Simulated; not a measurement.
# F6CaPb, a composed functional: a self-consistent calculation at fixed positions

Program: an electronic-structure code (development build), plane waves with its own PAW datasets. The cell is strained, with displaced atoms. It was generated, and needn't be a real material.

## Input

Lengths are in Å, energies in eV and positions fractional. Keys for the starting density, mixing and convergence are left out.

```yaml
crystal:
  lattice:
    - [-0.042486, 4.269819, 4.17582]
    - [4.15452, -0.015079, 4.148414]
    - [4.237848, 4.32574, -0.098406]
  atoms:
    - { symbol: F, position: [0.747481, 0.252445, 0.249792] }
    - { symbol: F, position: [0.253558, 0.744407, 0.249003] }
    - { symbol: F, position: [0.256897, 0.751606, 0.752673] }
    - { symbol: F, position: [0.740727, 0.251919, 0.755114] }
    - { symbol: F, position: [0.250989, 0.246226, 0.74915] }
    - { symbol: F, position: [0.752546, 0.752899, 0.245864] }
    - { symbol: Ca, position: [0.502288, 0.488148, 0.500961] }
    - { symbol: Pb, position: [0.011749, 0.993468, 0.99772] }
kpoints:
  mp_grid: { grid: [4, 4, 4], shift: [0.5, 0.0, 0.5] }
magnetization:
  spin_polarized: false
scf:
  occupations: { method: fermi_dirac }
  lower_state_search: "off"
hamiltonian:
  pseudopotentials: { kind: paw }
  xc: { exchange: rpbe, correlation: vwn5 }
basis:
  ecutwfc: 420
```

## Result

- Free energy: -18786.2839 eV per cell, -2348.2855 eV per atom (its zero depends on the PAW datasets)
- Energy extrapolated to zero smearing: -18786.2839 eV per cell
- Valence electrons: 66
- k-points at the start of the run: 32
- Spin: not polarised

Electrons near each atom are the smooth valence density's integral over a sphere (radii in Å: F 0.96, Ca 1.40, Pb 1.40). The spheres may overlap, only waves up to 11 Å⁻¹ are summed, and the values aren't ionic charges.

| Atom | Electrons |
|---|---|
| F 1 | 6.73 |
| F 2 | 6.72 |
| F 3 | 6.74 |
| F 4 | 6.71 |
| F 5 | 6.74 |
| F 6 | 6.72 |
| Ca 7 | 8.90 |
| Pb 8 | 11.99 |

Long-wave Fourier components of the smooth valence density, as its integral over the cell times exp(-iG·r), in electrons:

| h k l | d, Å | Re | Im |
|---|---|---|---|
| 0 0 1 | 4.992 | 3.27 | 0.18 |
| 1 0 0 | 4.907 | 1.86 | -0.60 |
| 0 1 0 | 4.862 | 2.67 | -0.16 |
| 1 1 1 | 4.839 | 3.43 | -0.59 |
| 1 0 1 | 4.305 | 29.2 | -0.99 |
| 0 1 1 | 4.216 | 29.0 | 1.47 |
| 1 1 0 | 4.210 | 29.0 | 0.26 |
| 0 1 -1 | 3.035 | 2.00 | 0.48 |
| 1 1 2 | 3.026 | 2.01 | 0.93 |
| 1 0 -1 | 3.024 | 1.95 | 0.00 |
| 1 -1 0 | 2.998 | 1.91 | -1.57 |
| 2 1 1 | 2.985 | 1.89 | -1.32 |
| 1 2 1 | 2.936 | 1.85 | 1.60 |
| 1 0 2 | 2.611 | 2.06 | -0.16 |

This state isn't known to be the ground state.
